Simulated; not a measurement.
# LaO2Rb, a composed functional: a self-consistent calculation at fixed positions

Program: an electronic-structure code (development build), plane waves with its own PAW datasets. The cell is a known structure type with other elements put in, at an estimated volume. It was generated, and needn't be a real material.

## Input

Lengths are in Å, energies in eV and positions fractional. Keys for the starting density, mixing and convergence are left out.

```yaml
crystal:
  lattice:
    - [3.523951, 0.0, 0.0]
    - [-1.761976, 3.051833, 0.0]
    - [0.0, -2.034552, 6.586193]
  atoms:
    - { symbol: La, position: [0.5, 0.0, 0.5] }
    - { symbol: O, position: [0.223, 0.446, 0.669] }
    - { symbol: O, position: [0.777, 0.554, 0.331] }
    - { symbol: Rb, position: [0.0, 0.0, 0.0] }
kpoints:
  mp_grid: { grid: [6, 6, 3], shift: [0.0, 0.5, 0.0] }
magnetization:
  spin_polarized: false
scf:
  occupations: { method: cold, width: 0.2484 }
  lower_state_search: "off"
hamiltonian:
  pseudopotentials: { kind: paw }
  xc: { exchange: { pbe: 0.17, b88: 0.83 }, correlation: lda }
basis:
  ecutwfc: 420
```

## Result

- Free energy: -10812.6596 eV per cell, -2703.1649 eV per atom (its zero depends on the PAW datasets)
- Energy extrapolated to zero smearing: -10812.6596 eV per cell
- Valence electrons: 32
- k-points at the start of the run: 33
- Spin: not polarised

Electrons near each atom are the smooth valence density's integral over a sphere (radii in Å: La 1.40, O 0.95, Rb 1.40). The spheres may overlap, only waves up to 11 Å⁻¹ are summed, and the values aren't ionic charges.

| Atom | Electrons |
|---|---|
| La 1 | 8.58 |
| O 2 | 5.76 |
| O 3 | 5.76 |
| Rb 4 | 7.53 |

Long-wave Fourier components of the smooth valence density, as its integral over the cell times exp(-iG·r), in electrons:

| h k l | d, Å | Re | Im |
|---|---|---|---|
| 0 0 1 | 6.586 | -7.02 | 0.00 |
| 0 0 2 | 3.293 | 4.20 | 0.00 |
| 0 1 -1 | 3.016 | 1.64 | 0.00 |
| 1 0 0 | 3.016 | 1.64 | 0.00 |
| 1 -1 0 | 3.016 | 1.64 | 0.00 |
| 0 1 0 | 2.916 | -0.61 | 0.00 |
| 1 0 -1 | 2.916 | -0.61 | 0.00 |
| 1 -1 1 | 2.916 | -0.61 | 0.00 |
| 1 0 1 | 2.596 | 13.1 | 0.00 |
| 0 1 -2 | 2.596 | 13.1 | 0.00 |
| 1 -1 -1 | 2.596 | 13.1 | 0.00 |
| 1 0 -2 | 2.415 | 6.05 | 0.00 |
| 0 1 1 | 2.415 | 6.05 | 0.00 |
| 1 -1 2 | 2.415 | 6.05 | 0.00 |

This state isn't known to be the ground state.
